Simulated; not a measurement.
# Cs2Cd8Te6F2Rb4P2O8, a composed functional: a self-consistent calculation at fixed positions

Program: an electronic-structure code (development build), plane waves with its own PAW datasets. The cell is a stack of two films. It was generated, and needn't be a real material.

## Input

Lengths are in Å, energies in eV and positions fractional. Keys for the starting density, mixing and convergence are left out.

```yaml
crystal:
  lattice:
    - [9.386994, -0.022429, 0.053952]
    - [-0.012157, 5.12515, 0.037696]
    - [0.090792, 0.117036, 16.365916]
  atoms:
    - { symbol: Cs, position: [0.536985, 0.710548, 0.243124] }
    - { symbol: Cs, position: [0.540928, 0.672131, 0.56863] }
    - { symbol: Cd, position: [0.200812, 0.699705, 0.078167] }
    - { symbol: Cd, position: [0.205039, 0.702799, 0.401597] }
    - { symbol: Cd, position: [0.192776, 0.215331, 0.248561] }
    - { symbol: Cd, position: [0.206093, 0.195909, 0.563664] }
    - { symbol: Cd, position: [0.875157, 0.715145, 0.078793] }
    - { symbol: Cd, position: [0.872342, 0.6996, 0.404381] }
    - { symbol: Cd, position: [0.885135, 0.211764, 0.243436] }
    - { symbol: Cd, position: [0.875257, 0.196156, 0.56537] }
    - { symbol: Te, position: [0.343199, 0.189468, 0.078771] }
    - { symbol: Te, position: [0.339002, 0.200303, 0.404053] }
    - { symbol: Te, position: [0.739321, 0.198944, 0.086145] }
    - { symbol: Te, position: [0.728058, 0.211731, 0.410043] }
    - { symbol: Te, position: [0.031032, 0.679379, 0.239759] }
    - { symbol: Te, position: [0.037888, 0.724642, 0.562429] }
    - { symbol: F, position: [0.109546, 0.027233, 0.84264] }
    - { symbol: F, position: [0.606435, 0.539061, 0.785978] }
    - { symbol: Rb, position: [0.342255, 0.515086, 0.90191] }
    - { symbol: Rb, position: [0.843254, 0.04123, 0.725258] }
    - { symbol: Rb, position: [0.189168, 0.529121, 0.698106] }
    - { symbol: Rb, position: [0.685975, 0.022952, 0.928433] }
    - { symbol: P, position: [0.889358, 0.513224, 0.849864] }
    - { symbol: P, position: [0.384673, 0.024081, 0.775576] }
    - { symbol: O, position: [0.7063, 0.507172, 0.882897] }
    - { symbol: O, position: [0.215003, 0.013804, 0.740932] }
    - { symbol: O, position: [0.862373, 0.523001, 0.760268] }
    - { symbol: O, position: [0.349089, 0.030828, 0.86348] }
    - { symbol: O, position: [0.992075, 0.756222, 0.87074] }
    - { symbol: O, position: [0.487691, 0.783319, 0.757648] }
    - { symbol: O, position: [0.983041, 0.303622, 0.872028] }
    - { symbol: O, position: [0.47771, 0.250002, 0.755933] }
kpoints:
  mp_grid: { grid: [2, 4, 2], shift: [0.5, 0.0, 0.0] }
magnetization:
  spin_polarized: false
scf:
  occupations: { method: fermi_dirac }
  lower_state_search: "off"
hamiltonian:
  pseudopotentials: { kind: paw }
  xc: { exchange: { b88: 0.5, rpw86: 0.5 }, correlation: lyp }
basis:
  ecutwfc: 420
```

## Result

- Free energy: -140646.9206 eV per cell, -4395.2163 eV per atom (its zero depends on the PAW datasets)
- Energy extrapolated to zero smearing: -140646.7082 eV per cell
- Valence electrons: 382
- k-points at the start of the run: 8
- Spin: not polarised

Electrons near each atom are the smooth valence density's integral over a sphere (radii in Å: Cs 1.40, Cd 1.40, Te 1.40, F 0.96, Rb 1.40, P 1.39, O 0.95). The spheres may overlap, only waves up to 11 Å⁻¹ are summed, and the values aren't ionic charges.

| Atom | Electrons |
|---|---|
| Cs 1 | 6.67 |
| Cs 2 | 6.66 |
| Cd 3 | 18.70 |
| Cd 4 | 18.75 |
| Cd 5 | 18.75 |
| Cd 6 | 18.80 |
| Cd 7 | 18.71 |
| Cd 8 | 18.74 |
| Cd 9 | 18.77 |
| Cd 10 | 18.82 |
| Te 11 | 14.10 |
| Te 12 | 14.17 |
| Te 13 | 14.19 |
| Te 14 | 14.15 |
| Te 15 | 14.21 |
| Te 16 | 14.24 |
| F 17 | 6.51 |
| F 18 | 6.53 |
| Rb 19 | 7.50 |
| Rb 20 | 7.54 |
| Rb 21 | 7.60 |
| Rb 22 | 7.56 |
| P 23 | 9.33 |
| P 24 | 9.55 |
| O 25 | 5.57 |
| O 26 | 5.65 |
| O 27 | 5.95 |
| O 28 | 5.96 |
| O 29 | 5.68 |
| O 30 | 5.75 |
| O 31 | 5.92 |
| O 32 | 5.89 |

Long-wave Fourier components of the smooth valence density, as its integral over the cell times exp(-iG·r), in electrons:

| h k l | d, Å | Re | Im |
|---|---|---|---|
| 0 0 1 | 16.364 | -15.6 | -24.4 |
| 1 0 0 | 9.386 | 72.3 | -18.5 |
| 1 0 1 | 8.182 | -24.5 | -17.6 |
| 0 0 2 | 8.182 | -2.67 | 3.47 |
| 1 0 -1 | 8.102 | -17.3 | 37.1 |
| 1 0 2 | 6.203 | -5.33 | -14.1 |
| 1 0 -2 | 6.133 | 6.31 | 23.2 |
| 0 0 3 | 5.455 | -32.5 | -26.5 |
| 0 1 0 | 5.125 | 3.51 | -15.4 |
| 0 1 1 | 4.911 | -5.25 | 17.1 |
| 0 1 -1 | 4.870 | -2.19 | 11.4 |
| 1 0 3 | 4.739 | -6.49 | 34.4 |
| 2 0 0 | 4.693 | -56.3 | 36.1 |
| 1 0 -3 | 4.693 | -16.7 | -41.3 |

This state isn't known to be the ground state.
